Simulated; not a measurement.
# Sr6Se6O18, RPBE: a self-consistent calculation at fixed positions

Program: an electronic-structure code (development build), plane waves with its own PAW datasets. The cell is a slab in vacuum. It was generated, and needn't be a real material.

## Input

Lengths are in Å, energies in eV and positions fractional. Keys for the starting density, mixing and convergence are left out.

```yaml
crystal:
  lattice:
    - [4.411763, 0.0, 0.0]
    - [0.037157, -5.455579, 0.0]
    - [0.0, 0.0, 28.933423]
  atoms:
    - { symbol: Sr, position: [0.24866, 0.241421, 0.044204] }
    - { symbol: Sr, position: [0.831332, 0.241912, 0.256709] }
    - { symbol: Sr, position: [0.376456, 0.243543, 0.475732] }
    - { symbol: Sr, position: [0.301226, 0.744202, 0.170933] }
    - { symbol: Sr, position: [0.858968, 0.72934, 0.388975] }
    - { symbol: Sr, position: [0.417333, 0.742669, 0.604108] }
    - { symbol: Se, position: [0.762916, 0.245683, 0.140402] }
    - { symbol: Se, position: [0.357234, 0.24907, 0.355032] }
    - { symbol: Se, position: [0.895243, 0.244517, 0.571376] }
    - { symbol: Se, position: [0.80322, 0.76066, 0.075272] }
    - { symbol: Se, position: [0.344953, 0.736939, 0.288388] }
    - { symbol: Se, position: [0.920675, 0.747768, 0.50298] }
    - { symbol: O, position: [0.388814, 0.237654, 0.127925] }
    - { symbol: O, position: [0.974141, 0.234361, 0.348893] }
    - { symbol: O, position: [0.532562, 0.224846, 0.560835] }
    - { symbol: O, position: [0.162759, 0.743699, 0.080677] }
    - { symbol: O, position: [0.735774, 0.758007, 0.299892] }
    - { symbol: O, position: [0.275384, 0.74299, 0.514671] }
    - { symbol: O, position: [0.819645, 0.48296, 0.178363] }
    - { symbol: O, position: [0.375682, 0.472742, 0.393446] }
    - { symbol: O, position: [0.951774, 0.469383, 0.610531] }
    - { symbol: O, position: [0.745243, 0.986122, 0.03724] }
    - { symbol: O, position: [0.311407, 0.977997, 0.251289] }
    - { symbol: O, position: [0.871525, 0.969363, 0.465182] }
    - { symbol: O, position: [0.740476, 0.50747, 0.03544] }
    - { symbol: O, position: [0.305404, 0.529015, 0.25216] }
    - { symbol: O, position: [0.861036, 0.503068, 0.468014] }
    - { symbol: O, position: [0.827052, 0.024901, 0.180761] }
    - { symbol: O, position: [0.385688, 0.010271, 0.393933] }
    - { symbol: O, position: [0.938999, 0.993002, 0.611257] }
kpoints:
  mp_grid: { grid: [4, 4, 1], shift: [0.5, 0.0, 0.0] }
magnetization:
  spin_polarized: false
scf:
  occupations: { method: gaussian, width: 0.0779 }
  lower_state_search: "off"
hamiltonian:
  pseudopotentials: { kind: paw }
  xc: rpbe
basis:
  ecutwfc: 420
```

## Result

- Free energy: -64410.1896 eV per cell, -2147.0063 eV per atom (its zero depends on the PAW datasets)
- Energy extrapolated to zero smearing: -64410.1896 eV per cell
- Valence electrons: 264
- k-points at the start of the run: 8
- Spin: not polarised

Electrons near each atom are the smooth valence density's integral over a sphere (radii in Å: Sr 1.40, Se 1.40, O 0.95). The spheres may overlap, only waves up to 11 Å⁻¹ are summed, and the values aren't ionic charges.

| Atom | Electrons |
|---|---|
| Sr 1 | 7.99 |
| Sr 2 | 8.02 |
| Sr 3 | 8.01 |
| Sr 4 | 8.01 |
| Sr 5 | 8.03 |
| Sr 6 | 7.99 |
| Se 7 | 16.89 |
| Se 8 | 16.99 |
| Se 9 | 16.89 |
| Se 10 | 17.11 |
| Se 11 | 17.33 |
| Se 12 | 17.56 |
| O 13 | 5.78 |
| O 14 | 5.76 |
| O 15 | 5.84 |
| O 16 | 5.89 |
| O 17 | 5.71 |
| O 18 | 5.89 |
| O 19 | 5.78 |
| O 20 | 5.85 |
| O 21 | 5.76 |
| O 22 | 5.80 |
| O 23 | 5.80 |
| O 24 | 5.86 |
| O 25 | 5.65 |
| O 26 | 5.98 |
| O 27 | 5.81 |
| O 28 | 5.80 |
| O 29 | 5.76 |
| O 30 | 5.68 |

Long-wave Fourier components of the smooth valence density, as its integral over the cell times exp(-iG·r), in electrons:

| h k l | d, Å | Re | Im |
|---|---|---|---|
| 0 0 1 | 28.933 | -52.0 | -106 |
| 0 0 2 | 14.467 | 33.8 | -44.1 |
| 0 0 3 | 9.645 | -9.90 | -3.03 |
| 0 0 4 | 7.233 | -13.6 | -50.8 |
| 0 0 5 | 5.787 | -4.34 | 0.29 |
| 0 1 0 | 5.456 | 1.83 | 0.12 |
| 0 1 1 | 5.361 | 2.58 | 2.50 |
| 0 1 -1 | 5.361 | -0.77 | 2.75 |
| 0 1 2 | 5.105 | -2.17 | 0.41 |
| 0 1 -2 | 5.105 | 4.22 | 5.27 |
| 0 0 6 | 4.822 | -7.43 | -2.16 |
| 0 1 3 | 4.748 | 0.61 | 0.11 |
| 0 1 -3 | 4.748 | -1.63 | 0.86 |
| 1 0 0 | 4.412 | 13.9 | 17.4 |

This state isn't known to be the ground state.
